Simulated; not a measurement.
# OsCl2, PBE with spin-orbit coupling: a self-consistent calculation at fixed positions

Program: an electronic-structure code (development build), plane waves with its own PAW datasets. The cell is a known structure type with other elements put in, then strained and with its atoms displaced. It was generated, and needn't be a real material.

## Input

Lengths are in Å, energies in eV and positions fractional. Keys for the starting density, mixing and convergence are left out.

```yaml
crystal:
  lattice:
    - [-0.015583, 3.076844, 2.989967]
    - [3.092481, -0.012512, 2.986896]
    - [3.099971, 3.081262, -0.020001]
  atoms:
    - { symbol: Os, position: [0.991079, 0.987202, 0.958969] }
    - { symbol: Cl, position: [0.230325, 0.220644, 0.262064] }
    - { symbol: Cl, position: [0.799966, 0.702896, 0.814412] }
kpoints:
  mp_grid: { grid: [5, 5, 5], shift: [0.5, 0.0, 0.0] }
magnetization:
  noncollinear: true
  spin_orbit: true
scf:
  occupations: { method: fermi_dirac }
hamiltonian:
  pseudopotentials: { kind: paw_fr }
  xc: pbe
basis:
  ecutwfc: 420
```

## Result

- Free energy: -13570.1037 eV per cell, -4523.3679 eV per atom (its zero depends on the PAW datasets)
- Energy extrapolated to zero smearing: -13570.0614 eV per cell
- Valence electrons: 30
- k-points at the start of the run: 63
- Spin: spinor wavefunctions, with every site's spin moment under 0.01 μB

Electrons near each atom are the smooth valence density's integral over a sphere (radii in Å: Os 1.40, Cl 1.28). The spheres may overlap, only waves up to 11 Å⁻¹ are summed, and the values aren't ionic charges.

| Atom | Electrons |
|---|---|
| Os 1 | 14.65 |
| Cl 2 | 6.25 |
| Cl 3 | 6.42 |

Long-wave Fourier components of the smooth valence density, as its integral over the cell times exp(-iG·r), in electrons:

| h k l | d, Å | Re | Im |
|---|---|---|---|
| 0 0 1 | 3.548 | 11.4 | 2.38 |
| 1 0 0 | 3.541 | 12.2 | 0.44 |
| 0 1 0 | 3.536 | 9.97 | 0.76 |
| 1 1 1 | 3.517 | 6.95 | 4.28 |
| 0 1 1 | 3.104 | 1.67 | 3.18 |
| 1 0 1 | 3.085 | 2.55 | 5.13 |
| 1 1 0 | 2.998 | 2.27 | 0.28 |
| 1 -1 0 | 2.191 | 9.35 | -1.30 |
| 1 1 2 | 2.185 | 7.82 | 2.67 |
| 1 0 -1 | 2.165 | 9.31 | -0.68 |
| 0 1 -1 | 2.156 | 8.85 | 0.52 |
| 1 2 1 | 2.148 | 8.58 | 3.19 |
| 2 1 1 | 2.144 | 8.14 | 1.98 |
| 1 -1 -1 | 1.869 | 4.11 | -1.25 |

This state isn't known to be the ground state.
